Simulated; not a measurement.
# BrYS4Bi2, r2SCAN: a self-consistent calculation at fixed positions

Program: an electronic-structure code (development build), plane waves with its own PAW datasets. The cell is a known structure type with other elements put in, at an estimated volume. It was generated, and needn't be a real material.

## Input

Lengths are in Å, energies in eV and positions fractional. Keys for the starting density, mixing and convergence are left out.

```yaml
crystal:
  lattice:
    - [4.325185, 0.0, 0.0]
    - [0.0, 4.325185, 0.0]
    - [0.0, 0.0, 10.22479]
  atoms:
    - { symbol: Br, position: [0.0, 0.0, 0.5] }
    - { symbol: "Y", position: [0.0, 0.0, 0.0] }
    - { symbol: S, position: [0.5, 0.0, 0.85] }
    - { symbol: S, position: [0.0, 0.5, 0.85] }
    - { symbol: S, position: [0.5, 0.0, 0.15] }
    - { symbol: S, position: [0.0, 0.5, 0.15] }
    - { symbol: Bi, position: [0.5, 0.5, 0.728] }
    - { symbol: Bi, position: [0.5, 0.5, 0.272] }
kpoints:
  mp_grid: { grid: [4, 4, 2], shift: [0.5, 0.5, 0.5] }
magnetization:
  spin_polarized: false
scf:
  occupations: { method: cold, width: 0.211 }
  lower_state_search: "off"
hamiltonian:
  pseudopotentials: { kind: paw }
  xc: r2scan
basis:
  ecutwfc: 500
```

## Result

- Free energy: -35103.1871 eV per cell, -4387.8984 eV per atom (its zero depends on the PAW datasets)
- Energy extrapolated to zero smearing: -35103.1896 eV per cell
- Valence electrons: 72
- k-points at the start of the run: 3
- Spin: not polarised

Electrons near each atom are the smooth valence density's integral over a sphere (radii in Å: Br 1.40, Y 1.40, S 1.32, Bi 1.40). The spheres may overlap, only waves up to 11 Å⁻¹ are summed, and the values aren't ionic charges.

| Atom | Electrons |
|---|---|
| Br 1 | 6.01 |
| Y 2 | 9.11 |
| S 3 | 5.67 |
| S 4 | 5.67 |
| S 5 | 5.67 |
| S 6 | 5.67 |
| Bi 7 | 12.86 |
| Bi 8 | 12.86 |

Long-wave Fourier components of the smooth valence density, as its integral over the cell times exp(-iG·r), in electrons:

| h k l | d, Å | Re | Im |
|---|---|---|---|
| 0 0 1 | 10.225 | 12.9 | 0.00 |
| 0 0 2 | 5.112 | -14.4 | 0.00 |
| 0 1 0 | 4.325 | -8.89 | 0.00 |
| 1 0 0 | 4.325 | -8.89 | 0.00 |
| 0 1 1 | 3.983 | 5.42 | 0.00 |
| 0 1 -1 | 3.983 | 5.42 | 0.00 |
| 1 0 1 | 3.983 | 5.42 | 0.00 |
| 1 0 -1 | 3.983 | 5.42 | 0.00 |
| 0 0 3 | 3.408 | -2.90 | 0.00 |
| 0 1 2 | 3.302 | 25.8 | 0.00 |
| 0 1 -2 | 3.302 | 25.8 | 0.00 |
| 1 0 2 | 3.302 | 25.8 | 0.00 |
| 1 0 -2 | 3.302 | 25.8 | 0.00 |
| 1 1 0 | 3.058 | 13.1 | 0.00 |

This state isn't known to be the ground state.
